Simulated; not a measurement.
# Au6In2, a composed functional: a self-consistent calculation at fixed positions

Program: an electronic-structure code (development build), plane waves with its own PAW datasets. The cell matches entry 1510500 of the Crystallography Open Database, at 0.987 times its volume per atom.

## Input

Lengths are in Å, energies in eV and positions fractional. Keys for the starting density, mixing and convergence are left out.

```yaml
crystal:
  lattice:
    - [5.83873737, 0.0, 0.0]
    - [0.0, 4.72555381, 0.0]
    - [0.0, 0.0, 5.1457358]
  atoms:
    - { symbol: Au, position: [0.0, 0.5, 0.67] }
    - { symbol: Au, position: [0.5, 0.0, 0.33] }
    - { symbol: In, position: [0.0, 0.0, 0.33] }
    - { symbol: In, position: [0.5, 0.5, 0.67] }
    - { symbol: Au, position: [0.25, 0.0, 0.833] }
    - { symbol: Au, position: [0.75, 0.0, 0.833] }
    - { symbol: Au, position: [0.75, 0.5, 0.167] }
    - { symbol: Au, position: [0.25, 0.5, 0.167] }
kpoints:
  mp_grid: { grid: [2, 2, 2], shift: [0, 0, 0] }
magnetization:
  spin_polarized: false
scf:
  occupations: { method: fermi_dirac }
hamiltonian:
  pseudopotentials: { kind: paw }
  xc: { preset: r2scan0, exx: 0.214 }
basis:
  ecutwfc: 500
```

## Result

The hybrid ran on the mesh above. Its free energy and density were then corrected to a 3×4×4 mesh, by adding the change that an r2SCAN run showed between the two meshes.

- Free energy: -90190.2340 eV per cell, -11273.7793 eV per atom (its zero depends on the PAW datasets)
- Valence electrons: 140
- k-points at the start of the run: 8
- Spin: not polarised

Electrons near each atom are the smooth valence density's integral over a sphere (radii in Å: Au 1.40, In 1.40). The spheres may overlap, only waves up to 11 Å⁻¹ are summed, and the values aren't ionic charges.

| Atom | Electrons |
|---|---|
| Au 1 | 17.93 |
| Au 2 | 17.93 |
| In 3 | 11.47 |
| In 4 | 11.47 |
| Au 5 | 17.93 |
| Au 6 | 17.93 |
| Au 7 | 17.93 |
| Au 8 | 17.93 |

Long-wave Fourier components of the smooth valence density, as its integral over the cell times exp(-iG·r), in electrons:

| h k l | d, Å | Re | Im |
|---|---|---|---|
| 0 0 1 | 5.146 | 6.34 | 0.00 |
| 1 0 1 | 3.861 | 0.00 | 8.76 |
| 1 0 -1 | 3.861 | 0.00 | -8.76 |
| 1 1 0 | 3.673 | -9.75 | 0.00 |
| 1 -1 0 | 3.673 | -9.75 | 0.00 |
| 0 1 1 | 3.481 | 0.00 | 7.81 |
| 0 1 -1 | 3.481 | 0.00 | -7.81 |
| 1 1 1 | 2.990 | 4.07 | 0.00 |
| 1 1 -1 | 2.990 | 4.07 | 0.00 |
| 1 -1 1 | 2.990 | 4.07 | 0.00 |
| 1 -1 -1 | 2.990 | 4.07 | 0.00 |
| 2 0 0 | 2.919 | -8.23 | 0.00 |
| 0 0 2 | 2.573 | -38.0 | 0.00 |
| 2 0 1 | 2.539 | -35.4 | 0.00 |

This state isn't known to be the ground state.
